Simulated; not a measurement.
# CeCl6, r2SCAN: a self-consistent calculation at fixed positions

Program: an electronic-structure code (development build), plane waves with its own PAW datasets. The system is an isolated atom, molecule or cluster in a periodic box.

## Input

Lengths are in Å, energies in eV and positions fractional. Keys for the starting density, mixing and convergence are left out.

```yaml
crystal:
  lattice:
    - [15.217727, 0.0, 0.0]
    - [0.0, 14.284053, 0.0]
    - [0.0, 0.0, 14.217677]
  atoms:
    - { symbol: Ce, position: [0.50388423, 0.492597687, 0.499945992] }
    - { symbol: Cl, position: [0.698649952, 0.471087474, 0.522656246] }
    - { symbol: Cl, position: [0.493418048, 0.321047718, 0.369785488] }
    - { symbol: Cl, position: [0.301350048, 0.523169388, 0.463614764] }
    - { symbol: Cl, position: [0.494471129, 0.678952282, 0.61852425] }
    - { symbol: Cl, position: [0.541793461, 0.613357629, 0.322546555] }
    - { symbol: Cl, position: [0.466019092, 0.37800947, 0.677453445] }
kpoints:
  mp_grid: { grid: [1, 1, 1], shift: [0.0, 0.0, 0.0] }
magnetization:
  spin_polarized: false
scf:
  occupations: { method: fermi_dirac }
  lower_state_search: standard
hamiltonian:
  pseudopotentials: { kind: paw }
  xc: r2scan
basis:
  ecutwfc: 500
```

## Result

- Free energy: -13095.5399 eV per cell, -1870.7914 eV per atom (its zero depends on the PAW datasets)
- Energy extrapolated to zero smearing: -13095.2478 eV per cell
- Valence electrons: 54
- k-points at the start of the run: 1
- Spin: not polarised

Electrons near each atom are the smooth valence density's integral over a sphere (radii in Å: Ce 1.40, Cl 1.28). The spheres may overlap, only waves up to 11 Å⁻¹ are summed, and the values aren't ionic charges.

| Atom | Electrons |
|---|---|
| Ce 1 | 8.88 |
| Cl 2 | 6.01 |
| Cl 3 | 5.99 |
| Cl 4 | 5.97 |
| Cl 5 | 5.97 |
| Cl 6 | 5.98 |
| Cl 7 | 6.00 |

Long-wave Fourier components of the smooth valence density, as its integral over the cell times exp(-iG·r), in electrons:

| h k l | d, Å | Re | Im |
|---|---|---|---|
| 1 0 0 | 15.218 | -42.4 | 0.08 |
| 0 1 0 | 14.284 | -40.4 | -1.03 |
| 0 0 1 | 14.218 | -40.1 | -0.94 |
| 1 1 0 | 10.415 | 29.8 | 0.58 |
| 1 -1 0 | 10.415 | 29.9 | -1.17 |
| 1 0 1 | 10.389 | 30.1 | 0.32 |
| 1 0 -1 | 10.389 | 29.2 | -0.60 |
| 0 1 1 | 10.077 | 31.5 | 1.47 |
| 0 1 -1 | 10.077 | 31.5 | -0.40 |
| 1 1 1 | 8.402 | -22.2 | -0.16 |
| 1 1 -1 | 8.402 | -23.6 | 0.00 |
| 1 -1 1 | 8.402 | -21.0 | -0.22 |
| 1 -1 -1 | 8.402 | -20.5 | 1.53 |
| 2 0 0 | 7.609 | 23.2 | -0.06 |

This state isn't known to be the ground state.
